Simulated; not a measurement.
# PrPb3Ag3SI, PBE: a self-consistent calculation at fixed positions

Program: an electronic-structure code (development build), plane waves with its own PAW datasets. The cell is a stack of two films. It was generated, and needn't be a real material.

## Input

Lengths are in Å, energies in eV and positions fractional. Keys for the starting density, mixing and convergence are left out.

```yaml
crystal:
  lattice:
    - [4.786825, -0.068238, -0.06937]
    - [0.068238, -4.786799, -0.010258]
    - [-0.144742, 0.021405, 10.235355]
  atoms:
    - { symbol: Pr, position: [0.906372, 0.254877, 0.355932] }
    - { symbol: Pb, position: [0.936504, 0.751113, 0.123178] }
    - { symbol: Pb, position: [0.413924, 0.757882, 0.355432] }
    - { symbol: Pb, position: [0.413277, 0.273685, 0.11891] }
    - { symbol: Ag, position: [0.252791, 0.162637, 0.614225] }
    - { symbol: Ag, position: [0.735238, 0.142965, 0.854673] }
    - { symbol: Ag, position: [0.727242, 0.65012, 0.604338] }
    - { symbol: S, position: [0.738637, 0.143042, 0.597023] }
    - { symbol: I, position: [0.23984, 0.637075, 0.852385] }
kpoints:
  mp_grid: { grid: [4, 4, 2], shift: [0.0, 0.0, 0.0] }
magnetization:
  spin_polarized: false
scf:
  occupations: { method: fermi_dirac }
  lower_state_search: "off"
hamiltonian:
  pseudopotentials: { kind: paw }
  xc: pbe
basis:
  ecutwfc: 420
```

## Result

- Free energy: -73840.2432 eV per cell, -8204.4715 eV per atom (its zero depends on the PAW datasets)
- Energy extrapolated to zero smearing: -73839.9792 eV per cell
- Valence electrons: 135
- k-points at the start of the run: 20
- Spin: not polarised

Electrons near each atom are the smooth valence density's integral over a sphere (radii in Å: Pr 1.40, Pb 1.40, Ag 1.40, S 1.32, I 1.40). The spheres may overlap, only waves up to 11 Å⁻¹ are summed, and the values aren't ionic charges.

| Atom | Electrons |
|---|---|
| Pr 1 | 10.48 |
| Pb 2 | 12.03 |
| Pb 3 | 12.11 |
| Pb 4 | 12.02 |
| Ag 5 | 18.11 |
| Ag 6 | 17.86 |
| Ag 7 | 18.12 |
| S 8 | 5.64 |
| I 9 | 15.04 |

Long-wave Fourier components of the smooth valence density, as its integral over the cell times exp(-iG·r), in electrons:

| h k l | d, Å | Re | Im |
|---|---|---|---|
| 0 0 1 | 10.232 | -8.37 | 15.8 |
| 0 0 2 | 5.116 | -3.86 | -9.05 |
| 0 1 0 | 4.785 | 1.53 | -4.49 |
| 1 0 0 | 4.784 | -4.46 | 4.65 |
| 1 0 -1 | 4.382 | 7.72 | -1.43 |
| 0 1 -1 | 4.341 | -7.49 | -2.91 |
| 0 1 1 | 4.329 | 4.88 | 2.71 |
| 1 0 1 | 4.287 | -1.35 | -4.12 |
| 1 0 -2 | 3.545 | -0.07 | 3.00 |
| 0 1 -2 | 3.501 | 2.10 | -1.78 |
| 0 1 2 | 3.489 | -3.39 | 1.28 |
| 1 0 2 | 3.446 | -0.81 | 1.81 |
| 1 1 0 | 3.432 | -0.39 | 5.54 |
| 0 0 3 | 3.411 | -6.80 | 17.6 |

This state isn't known to be the ground state.
